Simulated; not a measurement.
# Sr2Cd2B2S8, a composed functional: a self-consistent calculation at fixed positions

Program: an electronic-structure code (development build), plane waves with its own PAW datasets. The cell is a known structure type with other elements put in, at an estimated volume. It was generated, and needn't be a real material.

## Input

Lengths are in Å, energies in eV and positions fractional. Keys for the starting density, mixing and convergence are left out.

```yaml
crystal:
  lattice:
    - [-9.985324, 0.0, 0.0]
    - [0.0, -4.930995, 3.093022]
    - [0.0, 4.930995, 3.093022]
  atoms:
    - { symbol: Sr, position: [0.0, 0.0, 0.0] }
    - { symbol: Sr, position: [0.5, 0.0, 0.0] }
    - { symbol: Cd, position: [0.25, 0.61211, 0.27383] }
    - { symbol: Cd, position: [0.75, 0.27383, 0.61211] }
    - { symbol: B, position: [0.25, 0.2701, 0.7057] }
    - { symbol: B, position: [0.75, 0.7057, 0.2701] }
    - { symbol: S, position: [0.5834, 0.9133, 0.4641] }
    - { symbol: S, position: [0.4166, 0.4641, 0.9133] }
    - { symbol: S, position: [0.9166, 0.9133, 0.4641] }
    - { symbol: S, position: [0.0834, 0.4641, 0.9133] }
    - { symbol: S, position: [0.25, 0.9147, 0.7091] }
    - { symbol: S, position: [0.75, 0.7091, 0.9147] }
    - { symbol: S, position: [0.25, 0.1958, 0.3282] }
    - { symbol: S, position: [0.75, 0.3282, 0.1958] }
kpoints:
  mp_grid: { grid: [2, 4, 4], shift: [0.5, 0.0, 0.0] }
magnetization:
  spin_polarized: false
scf:
  occupations: { method: fermi_dirac, width: 0.0509 }
  lower_state_search: "off"
hamiltonian:
  pseudopotentials: { kind: paw }
  xc: { exchange: r2scan, correlation: pbe }
basis:
  ecutwfc: 500
```

## Result

- Free energy: -31218.1420 eV per cell, -2229.8673 eV per atom (its zero depends on the PAW datasets)
- Energy extrapolated to zero smearing: -31218.0781 eV per cell
- Valence electrons: 114
- k-points at the start of the run: 7
- Spin: not polarised

Electrons near each atom are the smooth valence density's integral over a sphere (radii in Å: Sr 1.40, Cd 1.40, B 1.15, S 1.32). The spheres may overlap, only waves up to 11 Å⁻¹ are summed, and the values aren't ionic charges.

| Atom | Electrons |
|---|---|
| Sr 1 | 8.03 |
| Sr 2 | 8.03 |
| Cd 3 | 18.80 |
| Cd 4 | 18.80 |
| B 5 | 2.66 |
| B 6 | 2.66 |
| S 7 | 5.35 |
| S 8 | 5.35 |
| S 9 | 5.35 |
| S 10 | 5.35 |
| S 11 | 5.45 |
| S 12 | 5.45 |
| S 13 | 5.37 |
| S 14 | 5.37 |

Long-wave Fourier components of the smooth valence density, as its integral over the cell times exp(-iG·r), in electrons:

| h k l | d, Å | Re | Im |
|---|---|---|---|
| 0 0 1 | 5.240 | -0.80 | -4.76 |
| 0 1 0 | 5.240 | -0.80 | -4.76 |
| 2 0 0 | 4.993 | -32.9 | 0.00 |
| 0 1 -1 | 4.931 | -16.0 | 0.00 |
| 1 0 1 | 4.640 | -17.7 | -9.47 |
| 1 0 -1 | 4.640 | 17.7 | -9.47 |
| 1 1 0 | 4.640 | 17.7 | 9.47 |
| 1 -1 0 | 4.640 | -17.7 | 9.47 |
| 1 1 -1 | 4.421 | -25.4 | 0.00 |
| 1 -1 1 | 4.421 | 25.4 | 0.00 |
| 2 0 1 | 3.615 | 23.5 | 7.33 |
| 2 0 -1 | 3.615 | 23.5 | -7.33 |
| 2 1 0 | 3.615 | 23.5 | 7.33 |
| 2 -1 0 | 3.615 | 23.5 | -7.33 |

This state isn't known to be the ground state.
